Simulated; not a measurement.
# Cd2Dy4Si4, PBEsol: a self-consistent calculation at fixed positions

Program: an electronic-structure code (development build), plane waves with its own PAW datasets. The cell is a known structure type with other elements put in, then strained and with its atoms displaced. It was generated, and needn't be a real material.

## Input

Lengths are in Å, energies in eV and positions fractional. Keys for the starting density, mixing and convergence are left out.

```yaml
crystal:
  lattice:
    - [7.411635, -0.095888, -0.171348]
    - [-0.095888, 7.119545, -0.384003]
    - [-0.100591, -0.225431, 4.401564]
  atoms:
    - { symbol: Cd, position: [0.006361, 0.014845, 0.02075] }
    - { symbol: Cd, position: [0.4858, 0.512097, 0.024511] }
    - { symbol: Dy, position: [0.192269, 0.663025, 0.493228] }
    - { symbol: Dy, position: [0.312358, 0.175246, 0.502792] }
    - { symbol: Dy, position: [0.828322, 0.309274, 0.492597] }
    - { symbol: Dy, position: [0.676285, 0.804854, 0.502455] }
    - { symbol: Si, position: [0.390964, 0.883602, 0.00163] }
    - { symbol: Si, position: [0.103754, 0.383136, 0.978866] }
    - { symbol: Si, position: [0.623308, 0.126784, 0.982005] }
    - { symbol: Si, position: [0.879655, 0.622477, 0.987243] }
kpoints:
  mp_grid: { grid: [3, 3, 4], shift: [0.0, 0.0, 0.5] }
magnetization:
  spin_polarized: false
scf:
  occupations: { method: fermi_dirac }
  lower_state_search: "off"
hamiltonian:
  pseudopotentials: { kind: paw }
  xc: pbesol
basis:
  ecutwfc: 420
```

## Result

- Free energy: -60831.4289 eV per cell, -6083.1429 eV per atom (its zero depends on the PAW datasets)
- Energy extrapolated to zero smearing: -60829.8540 eV per cell
- Valence electrons: 136
- k-points at the start of the run: 18
- Spin: not polarised

Electrons near each atom are the smooth valence density's integral over a sphere (radii in Å: Cd 1.40, Dy 1.40, Si 1.40). The spheres may overlap, only waves up to 11 Å⁻¹ are summed, and the values aren't ionic charges.

| Atom | Electrons |
|---|---|
| Cd 1 | 18.77 |
| Cd 2 | 18.78 |
| Dy 3 | 17.89 |
| Dy 4 | 17.87 |
| Dy 5 | 17.92 |
| Dy 6 | 17.88 |
| Si 7 | 3.29 |
| Si 8 | 3.35 |
| Si 9 | 3.26 |
| Si 10 | 3.26 |

Long-wave Fourier components of the smooth valence density, as its integral over the cell times exp(-iG·r), in electrons:

| h k l | d, Å | Re | Im |
|---|---|---|---|
| 1 0 0 | 7.403 | 0.15 | -3.42 |
| 0 1 0 | 7.088 | -1.77 | -0.89 |
| 1 -1 0 | 5.199 | 17.7 | 8.25 |
| 1 1 0 | 5.045 | 16.4 | -5.00 |
| 0 0 1 | 4.379 | -21.4 | -4.82 |
| 0 1 -1 | 3.915 | 1.24 | -0.86 |
| 1 0 -1 | 3.851 | 0.54 | -0.25 |
| 2 0 0 | 3.702 | -6.52 | 2.60 |
| 1 0 1 | 3.692 | -0.17 | -0.69 |
| 0 1 1 | 3.561 | 1.43 | 1.05 |
| 0 2 0 | 3.544 | -6.29 | -10.4 |
| 1 1 -1 | 3.500 | 36.3 | 6.29 |
| 1 -1 1 | 3.424 | 34.6 | -3.33 |
| 2 -1 0 | 3.322 | -31.7 | -1.32 |

This state isn't known to be the ground state.
